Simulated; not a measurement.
# SrCd2Sb2, r2SCAN: a self-consistent calculation at fixed positions

Program: an electronic-structure code (development build), plane waves with its own PAW datasets. The cell is strained, with displaced atoms. It was generated, and needn't be a real material.

## Input

Lengths are in Å, energies in eV and positions fractional. Keys for the starting density, mixing and convergence are left out.

```yaml
crystal:
  lattice:
    - [2.314829, 4.007918, 0.001444]
    - [-2.316359, 4.008802, -0.000941]
    - [0.003962, 0.000483, 7.690642]
  atoms:
    - { symbol: Sr, position: [0.000232, 0.010321, 0.007239] }
    - { symbol: Cd, position: [0.300634, 0.351476, 0.638671] }
    - { symbol: Cd, position: [0.665571, 0.683895, 0.368727] }
    - { symbol: Sb, position: [0.320708, 0.34502, 0.248674] }
    - { symbol: Sb, position: [0.712045, 0.657505, 0.765231] }
kpoints:
  mp_grid: { grid: [5, 5, 3], shift: [0.0, 0.0, 0.5] }
magnetization:
  spin_polarized: false
scf:
  occupations: { method: fermi_dirac }
  lower_state_search: "off"
hamiltonian:
  pseudopotentials: { kind: paw }
  xc: r2scan
basis:
  ecutwfc: 500
```

## Result

- Free energy: -33092.4966 eV per cell, -6618.4993 eV per atom (its zero depends on the PAW datasets)
- Energy extrapolated to zero smearing: -33092.4956 eV per cell
- Valence electrons: 80
- k-points at the start of the run: 38
- Spin: not polarised

Electrons near each atom are the smooth valence density's integral over a sphere (radii in Å: Sr 1.40, Cd 1.40, Sb 1.40). The spheres may overlap, only waves up to 11 Å⁻¹ are summed, and the values aren't ionic charges.

| Atom | Electrons |
|---|---|
| Sr 1 | 8.06 |
| Cd 2 | 18.77 |
| Cd 3 | 18.74 |
| Sb 4 | 13.30 |
| Sb 5 | 13.32 |

Long-wave Fourier components of the smooth valence density, as its integral over the cell times exp(-iG·r), in electrons:

| h k l | d, Å | Re | Im |
|---|---|---|---|
| 0 0 1 | 7.691 | -14.6 | 0.13 |
| 0 1 0 | 4.011 | -21.8 | 1.45 |
| 1 0 0 | 4.010 | -14.1 | -0.59 |
| 1 1 0 | 4.008 | -25.2 | 1.14 |
| 0 0 2 | 3.845 | -19.2 | 1.50 |
| 0 1 -1 | 3.557 | 12.4 | 1.29 |
| 1 0 1 | 3.557 | 14.5 | 4.96 |
| 0 1 1 | 3.555 | 16.9 | -3.61 |
| 1 1 1 | 3.555 | 14.1 | -2.82 |
| 1 1 -1 | 3.554 | 18.2 | 1.56 |
| 1 0 -1 | 3.554 | 12.1 | -2.45 |
| 0 1 -2 | 2.777 | 38.2 | -0.56 |
| 1 0 2 | 2.777 | -13.7 | -2.44 |
| 1 1 2 | 2.775 | 37.6 | -4.03 |

This state isn't known to be the ground state.
